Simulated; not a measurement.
# F12CrHgPbNi, r2SCAN: a self-consistent calculation at fixed positions

Program: an electronic-structure code (development build), plane waves with its own PAW datasets. The cell is a stack of two films. It was generated, and needn't be a real material.

## Input

Lengths are in Å, energies in eV and positions fractional. Keys for the starting density, mixing and convergence are left out.

```yaml
crystal:
  lattice:
    - [5.183334, -0.10386, -0.006722]
    - [0.112053, -5.684984, -0.026721]
    - [-0.011007, 0.040559, 8.342505]
  atoms:
    - { symbol: F, position: [0.402001, 0.673839, 0.242031] }
    - { symbol: F, position: [0.924186, 0.542219, 0.377491] }
    - { symbol: F, position: [0.928794, 0.798252, 0.105994] }
    - { symbol: F, position: [0.762548, 0.980461, 0.369249] }
    - { symbol: F, position: [0.233097, 0.107114, 0.230954] }
    - { symbol: F, position: [0.741756, 0.269895, 0.06555] }
    - { symbol: Cr, position: [0.086539, 0.819673, 0.301151] }
    - { symbol: Hg, position: [0.586526, 0.32881, 0.30181] }
    - { symbol: Pb, position: [0.787408, 0.040757, 0.793493] }
    - { symbol: Ni, position: [0.280367, 0.533182, 0.789438] }
    - { symbol: F, position: [0.598603, 0.349532, 0.725462] }
    - { symbol: F, position: [0.097027, 0.224547, 0.854811] }
    - { symbol: F, position: [0.144619, 0.493024, 0.571364] }
    - { symbol: F, position: [0.987054, 0.704976, 0.857372] }
    - { symbol: F, position: [0.458621, 0.827749, 0.736966] }
    - { symbol: F, position: [0.923882, 0.988143, 0.558134] }
kpoints:
  mp_grid: { grid: [4, 3, 2], shift: [0.0, 0.0, 0.5] }
magnetization:
  spin_polarized: false
scf:
  occupations: { method: fermi_dirac }
  lower_state_search: "off"
hamiltonian:
  pseudopotentials: { kind: paw }
  xc: r2scan
basis:
  ecutwfc: 500
```

## Result

- Free energy: -44684.8870 eV per cell, -2792.8054 eV per atom (its zero depends on the PAW datasets)
- Energy extrapolated to zero smearing: -44684.6274 eV per cell
- Valence electrons: 150
- k-points at the start of the run: 12
- Spin: not polarised

Electrons near each atom are the smooth valence density's integral over a sphere (radii in Å: F 0.96, Cr 1.40, Hg 1.40, Pb 1.40, Ni 1.38). The spheres may overlap, only waves up to 11 Å⁻¹ are summed, and the values aren't ionic charges.

| Atom | Electrons |
|---|---|
| F 1 | 6.70 |
| F 2 | 6.68 |
| F 3 | 6.65 |
| F 4 | 6.71 |
| F 5 | 6.67 |
| F 6 | 6.66 |
| Cr 7 | 13.92 |
| Hg 8 | 18.35 |
| Pb 9 | 12.03 |
| Ni 10 | 17.53 |
| F 11 | 6.72 |
| F 12 | 6.72 |
| F 13 | 6.61 |
| F 14 | 6.71 |
| F 15 | 6.68 |
| F 16 | 6.71 |

Long-wave Fourier components of the smooth valence density, as its integral over the cell times exp(-iG·r), in electrons:

| h k l | d, Å | Re | Im |
|---|---|---|---|
| 0 0 1 | 8.342 | -4.85 | -1.82 |
| 0 1 0 | 5.681 | -6.28 | 0.68 |
| 1 0 0 | 5.180 | 12.5 | 2.78 |
| 0 1 -1 | 4.717 | 1.01 | 6.06 |
| 0 1 1 | 4.675 | 0.80 | -9.16 |
| 1 0 -1 | 4.405 | -9.69 | -3.27 |
| 1 0 1 | 4.396 | 10.8 | -0.15 |
| 0 0 2 | 4.171 | -55.3 | 27.3 |
| 1 1 0 | 3.906 | 33.2 | 41.3 |
| 1 -1 0 | 3.754 | -2.90 | 0.92 |
| 1 1 -1 | 3.549 | 8.14 | 4.02 |
| 1 1 1 | 3.526 | -7.88 | -14.1 |
| 1 -1 1 | 3.430 | -43.1 | -0.64 |
| 1 -1 -1 | 3.418 | 44.8 | 1.84 |

This state isn't known to be the ground state.
